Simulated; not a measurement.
# Hg2In4S8, a composed functional: a self-consistent calculation at fixed positions

Program: an electronic-structure code (development build), plane waves with its own PAW datasets. The cell is a crystal's, with a point defect. It was generated, and needn't be a real material. It carries a charge of +1 e.

## Input

Lengths are in Å, energies in eV and positions fractional. Keys for the starting density, mixing and convergence are left out.

```yaml
crystal:
  lattice:
    - [-0.161344, 5.07614, 5.159741]
    - [5.123459, -0.104048, 5.102445]
    - [5.265502, 5.160886, -0.24609]
  atoms:
    - { symbol: Hg, position: [0.993513, 0.003739, 0.004821] }
    - { symbol: Hg, position: [0.260277, 0.253655, 0.252912] }
    - { symbol: In, position: [0.622276, 0.622328, 0.64026] }
    - { symbol: S, position: [0.126525, 0.627894, 0.623704] }
    - { symbol: In, position: [0.618598, 0.612871, 0.122213] }
    - { symbol: In, position: [0.632875, 0.121987, 0.618412] }
    - { symbol: S, position: [0.385582, 0.386888, 0.405555] }
    - { symbol: S, position: [0.407012, 0.869647, 0.844952] }
    - { symbol: S, position: [0.38467, 0.395086, 0.848644] }
    - { symbol: S, position: [0.858127, 0.420341, 0.881037] }
    - { symbol: In, position: [0.836196, 0.392283, 0.400216] }
    - { symbol: S, position: [0.87088, 0.849929, 0.865246] }
    - { symbol: S, position: [0.39364, 0.833853, 0.386863] }
    - { symbol: S, position: [0.859189, 0.861399, 0.419] }
kpoints:
  mp_grid: { grid: [3, 3, 3], shift: [0.0, 0.0, 0.0] }
magnetization:
  spin_polarized: false
scf:
  occupations: { method: fermi_dirac }
  lower_state_search: "off"
hamiltonian:
  pseudopotentials: { kind: paw }
  xc:
    exchange: { pbe: { weight: 1.0, kappa: 0.929, mu: 0.1022 } }
    correlation: pbe
total_charge: 1
basis:
  ecutwfc: 420
```

## Result

- Free energy: -56252.4111 eV per cell, -4018.0294 eV per atom (its zero depends on the PAW datasets)
- Energy extrapolated to zero smearing: -56252.3499 eV per cell
- Valence electrons: 139
- k-points at the start of the run: 14
- Spin: not polarised

Electrons near each atom are the smooth valence density's integral over a sphere (radii in Å: Hg 1.40, In 1.40, S 1.32). The spheres may overlap, only waves up to 11 Å⁻¹ are summed, and the values aren't ionic charges.

| Atom | Electrons |
|---|---|
| Hg 1 | 18.61 |
| Hg 2 | 18.72 |
| In 3 | 11.90 |
| S 4 | 5.06 |
| In 5 | 11.78 |
| In 6 | 11.80 |
| S 7 | 5.42 |
| S 8 | 5.44 |
| S 9 | 5.28 |
| S 10 | 5.40 |
| In 11 | 11.81 |
| S 12 | 5.31 |
| S 13 | 5.27 |
| S 14 | 5.32 |

Long-wave Fourier components of the smooth valence density, as the integral over the cell of the density times exp(-iG·r), in electrons:

| h k l | d, Å | Re | Im |
|---|---|---|---|
| 0 0 1 | 6.221 | -1.98 | -6.18 |
| 1 0 0 | 6.087 | -3.76 | 11.6 |
| 0 1 0 | 6.005 | -3.17 | -7.32 |
| 1 1 1 | 5.845 | 2.34 | 6.27 |
| 0 1 1 | 5.269 | -1.83 | 11.6 |
| 1 1 0 | 5.245 | 2.38 | -10.4 |
| 1 0 1 | 5.168 | 0.38 | -10.7 |
| 1 0 -1 | 3.829 | 30.7 | -1.55 |
| 0 1 -1 | 3.750 | 29.5 | 0.75 |
| 1 -1 0 | 3.699 | 30.0 | -1.86 |
| 1 1 2 | 3.680 | 29.2 | -2.25 |
| 2 1 1 | 3.616 | 28.9 | -2.04 |
| 1 2 1 | 3.614 | 29.0 | -1.42 |
| 1 1 -1 | 3.243 | 21.1 | -15.7 |

This state isn't known to be the ground state.
